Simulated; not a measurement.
# Ti4Be2O10, PBE: a self-consistent calculation at fixed positions

Program: an electronic-structure code (development build), plane waves with its own PAW datasets. The cell is a known structure type with other elements put in, then strained and with its atoms displaced. It was generated, and needn't be a real material.

## Input

Lengths are in Å, energies in eV and positions fractional. Keys for the starting density, mixing and convergence are left out.

```yaml
crystal:
  lattice:
    - [0.025358, 5.057997, 0.01805]
    - [5.040575, -2.503651, -0.016094]
    - [2.625117, -0.010456, -6.589263]
  atoms:
    - { symbol: Ti, position: [0.614768, 0.256, 0.78576] }
    - { symbol: Ti, position: [0.373504, 0.749529, 0.716006] }
    - { symbol: Ti, position: [0.363984, 0.739674, 0.218578] }
    - { symbol: Ti, position: [0.622161, 0.251222, 0.285148] }
    - { symbol: Be, position: [0.000992, 0.002704, 0.999643] }
    - { symbol: Be, position: [0.002722, 0.004262, 0.499706] }
    - { symbol: O, position: [0.025486, 0.379618, 0.346817] }
    - { symbol: O, position: [0.652345, 0.620204, 0.159512] }
    - { symbol: O, position: [0.963338, 0.623343, 0.660142] }
    - { symbol: O, position: [0.350134, 0.381216, 0.839604] }
    - { symbol: O, position: [0.262033, 0.83008, 0.948313] }
    - { symbol: O, position: [0.419683, 0.159966, 0.557025] }
    - { symbol: O, position: [0.742458, 0.1638, 0.056544] }
    - { symbol: O, position: [0.56765, 0.836679, 0.439188] }
    - { symbol: O, position: [0.807361, 0.003669, 0.75233] }
    - { symbol: O, position: [0.193594, 0.006151, 0.246137] }
kpoints:
  mp_grid: { grid: [4, 4, 3], shift: [0.0, 0.0, 0.0] }
magnetization:
  spin_polarized: false
scf:
  occupations: { method: fermi_dirac }
  lower_state_search: "off"
hamiltonian:
  pseudopotentials: { kind: paw }
  xc: pbe
basis:
  ecutwfc: 420
```

## Result

- Free energy: -15876.7131 eV per cell, -992.2946 eV per atom (its zero depends on the PAW datasets)
- Energy extrapolated to zero smearing: -15876.7130 eV per cell
- Valence electrons: 112
- k-points at the start of the run: 26
- Spin: not polarised

Electrons near each atom are the smooth valence density's integral over a sphere (radii in Å: Ti 1.40, Be 1.31, O 0.95). The spheres may overlap, only waves up to 11 Å⁻¹ are summed, and the values aren't ionic charges.

| Atom | Electrons |
|---|---|
| Ti 1 | 11.75 |
| Ti 2 | 11.65 |
| Ti 3 | 11.76 |
| Ti 4 | 11.72 |
| Be 5 | 1.87 |
| Be 6 | 1.85 |
| O 7 | 5.71 |
| O 8 | 5.70 |
| O 9 | 5.69 |
| O 10 | 5.73 |
| O 11 | 5.74 |
| O 12 | 5.75 |
| O 13 | 5.72 |
| O 14 | 5.74 |
| O 15 | 5.64 |
| O 16 | 5.66 |

Long-wave Fourier components of the smooth valence density, as its integral over the cell times exp(-iG·r), in electrons:

| h k l | d, Å | Re | Im |
|---|---|---|---|
| 0 0 1 | 6.585 | 0.03 | -0.19 |
| 0 1 1 | 4.743 | -0.01 | 0.14 |
| 0 1 0 | 4.692 | 7.19 | -0.12 |
| 1 0 0 | 4.475 | -25.9 | -0.97 |
| 1 -1 0 | 4.430 | -25.2 | -0.74 |
| 1 0 1 | 4.035 | 0.00 | -0.25 |
| 1 -1 -1 | 4.030 | -0.20 | -0.63 |
| 1 0 -1 | 3.438 | -1.35 | 0.55 |
| 1 -1 1 | 3.401 | 2.32 | 0.68 |
| 0 1 2 | 3.341 | 19.3 | -0.47 |
| 0 0 2 | 3.293 | -29.6 | 0.46 |
| 0 1 -1 | 3.287 | -0.18 | 0.03 |
| 1 -1 -2 | 2.908 | 9.94 | 1.25 |
| 1 0 2 | 2.899 | 10.5 | -0.59 |

This state isn't known to be the ground state.
